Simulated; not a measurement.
# Ge6CaPb, a composed functional: a self-consistent calculation at fixed positions

Program: an electronic-structure code (development build), plane waves with its own PAW datasets. The cell is a known structure type with other elements put in, at an estimated volume. It was generated, and needn't be a real material.

## Input

Lengths are in Å, energies in eV and positions fractional. Keys for the starting density, mixing and convergence are left out.

```yaml
crystal:
  lattice:
    - [0.0, 4.751311, 4.751311]
    - [4.751311, 0.0, 4.751311]
    - [4.751311, 4.751311, 0.0]
  atoms:
    - { symbol: Ge, position: [0.75, 0.25, 0.25] }
    - { symbol: Ge, position: [0.25, 0.75, 0.25] }
    - { symbol: Ge, position: [0.25, 0.75, 0.75] }
    - { symbol: Ge, position: [0.75, 0.25, 0.75] }
    - { symbol: Ge, position: [0.25, 0.25, 0.75] }
    - { symbol: Ge, position: [0.75, 0.75, 0.25] }
    - { symbol: Ca, position: [0.5, 0.5, 0.5] }
    - { symbol: Pb, position: [0.0, 0.0, 0.0] }
kpoints:
  mp_grid: { grid: [4, 4, 4], shift: [0.0, 0.0, 0.0] }
magnetization:
  spin_polarized: false
scf:
  occupations: { method: tetrahedron }
  lower_state_search: "off"
hamiltonian:
  pseudopotentials: { kind: paw }
  xc: { exchange: r2scan, correlation: pbe }
basis:
  ecutwfc: 500
```

## Result

- Free energy: -39537.6195 eV per cell, -4942.2024 eV per atom (its zero depends on the PAW datasets)
- Valence electrons: 108
- k-points at the start of the run: 8
- Spin: not polarised

Electrons near each atom are the smooth valence density's integral over a sphere (radii in Å: Ge 1.40, Ca 1.40, Pb 1.40). The spheres may overlap, only waves up to 11 Å⁻¹ are summed, and the values aren't ionic charges.

| Atom | Electrons |
|---|---|
| Ge 1 | 12.93 |
| Ge 2 | 12.93 |
| Ge 3 | 12.93 |
| Ge 4 | 12.93 |
| Ge 5 | 12.93 |
| Ge 6 | 12.93 |
| Ca 7 | 9.60 |
| Pb 8 | 13.03 |

Long-wave Fourier components of the smooth valence density, as its integral over the cell times exp(-iG·r), in electrons:

| h k l | d, Å | Re | Im |
|---|---|---|---|
| 0 0 1 | 5.486 | 2.95 | 0.00 |
| 0 1 0 | 5.486 | 2.95 | 0.00 |
| 1 0 0 | 5.486 | 2.95 | 0.00 |
| 1 1 1 | 5.486 | 2.95 | 0.00 |
| 0 1 1 | 4.751 | 41.6 | 0.00 |
| 1 0 1 | 4.751 | 41.6 | 0.00 |
| 1 1 0 | 4.751 | 41.6 | 0.00 |
| 0 1 -1 | 3.360 | -5.79 | 0.00 |
| 1 0 -1 | 3.360 | -5.79 | 0.00 |
| 1 1 2 | 3.360 | -5.79 | 0.00 |
| 1 -1 0 | 3.360 | -5.79 | 0.00 |
| 1 2 1 | 3.360 | -5.79 | 0.00 |
| 2 1 1 | 3.360 | -5.79 | 0.00 |
| 0 1 2 | 2.865 | 1.80 | 0.00 |

This state isn't known to be the ground state.
